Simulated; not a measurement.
# C4Cl4O8Pb4, r2SCAN: a self-consistent calculation at fixed positions

Program: an electronic-structure code (development build), plane waves with its own PAW datasets. The cell is strained, with displaced atoms. It was generated, and needn't be a real material.

## Input

Lengths are in Å, energies in eV and positions fractional. Keys for the starting density, mixing and convergence are left out.

```yaml
crystal:
  lattice:
    - [6.022901, 5.87269, 0.119436]
    - [2.895028, -2.81854, -0.055948]
    - [-2.163301, -3.104133, -9.443832]
  atoms:
    - { symbol: C, position: [0.561745, 0.379639, 0.499223] }
    - { symbol: C, position: [0.065051, 0.336053, 0.49817] }
    - { symbol: C, position: [0.933172, 0.63653, 0.498446] }
    - { symbol: C, position: [0.435177, 0.636676, 0.492198] }
    - { symbol: Cl, position: [0.077485, 0.271329, 0.8782] }
    - { symbol: Cl, position: [0.575336, 0.280006, 0.88462] }
    - { symbol: Cl, position: [0.419623, 0.711407, 0.117313] }
    - { symbol: Cl, position: [0.912129, 0.713319, 0.110589] }
    - { symbol: O, position: [0.708193, 0.315486, 0.618316] }
    - { symbol: O, position: [0.208361, 0.327101, 0.609299] }
    - { symbol: O, position: [0.537718, 0.228647, 0.384783] }
    - { symbol: O, position: [0.02968, 0.205564, 0.394467] }
    - { symbol: O, position: [0.799183, 0.678209, 0.389964] }
    - { symbol: O, position: [0.302609, 0.658306, 0.3921] }
    - { symbol: O, position: [0.970475, 0.77656, 0.611848] }
    - { symbol: O, position: [0.46439, 0.783422, 0.611851] }
    - { symbol: Pb, position: [0.280537, 0.780077, 0.780522] }
    - { symbol: Pb, position: [0.778031, 0.762205, 0.774571] }
    - { symbol: Pb, position: [0.227195, 0.221296, 0.228042] }
    - { symbol: Pb, position: [0.726823, 0.2346, 0.22553] }
kpoints:
  mp_grid: { grid: [3, 5, 2], shift: [0.0, 0.0, 0.0] }
magnetization:
  spin_polarized: false
scf:
  occupations: { method: methfessel_paxton, width: 0.0111 }
  lower_state_search: "off"
hamiltonian:
  pseudopotentials: { kind: paw }
  xc: r2scan
basis:
  ecutwfc: 500
```

## Result

- Free energy: -57576.9774 eV per cell, -2878.8489 eV per atom (its zero depends on the PAW datasets)
- Energy extrapolated to zero smearing: -57576.9774 eV per cell
- Valence electrons: 148
- k-points at the start of the run: 16
- Spin: not polarised

Electrons near each atom are the smooth valence density's integral over a sphere (radii in Å: C 1.06, Cl 1.28, O 0.95, Pb 1.40). The spheres may overlap, only waves up to 11 Å⁻¹ are summed, and the values aren't ionic charges.

| Atom | Electrons |
|---|---|
| C 1 | 5.15 |
| C 2 | 5.85 |
| C 3 | 5.60 |
| C 4 | 5.77 |
| Cl 5 | 6.22 |
| Cl 6 | 6.22 |
| Cl 7 | 6.22 |
| Cl 8 | 6.22 |
| O 9 | 5.83 |
| O 10 | 5.92 |
| O 11 | 5.90 |
| O 12 | 6.16 |
| O 13 | 6.02 |
| O 14 | 6.11 |
| O 15 | 5.98 |
| O 16 | 5.86 |
| Pb 17 | 11.74 |
| Pb 18 | 11.76 |
| Pb 19 | 11.74 |
| Pb 20 | 11.76 |

Long-wave Fourier components of the smooth valence density, as its integral over the cell times exp(-iG·r), in electrons:

| h k l | d, Å | Re | Im |
|---|---|---|---|
| 0 0 1 | 9.379 | -22.8 | 0.36 |
| 1 0 0 | 7.774 | -0.47 | 0.32 |
| 1 0 -1 | 7.570 | -0.78 | -0.30 |
| 1 0 1 | 5.105 | -0.19 | 0.84 |
| 1 0 -2 | 4.933 | -0.05 | -0.29 |
| 0 0 2 | 4.689 | -17.6 | 1.33 |
| 2 0 -1 | 4.202 | -7.74 | -0.51 |
| 0 1 0 | 4.023 | -11.1 | -0.47 |
| 2 0 0 | 3.887 | -15.9 | 2.80 |
| 0 1 1 | 3.824 | -15.7 | 1.30 |
| 2 0 -2 | 3.785 | 32.1 | -1.02 |
| 1 1 0 | 3.661 | 1.04 | -1.68 |
| 0 1 -1 | 3.583 | 32.0 | 0.07 |
| 1 -1 -1 | 3.576 | -1.54 | -0.34 |

This state isn't known to be the ground state.
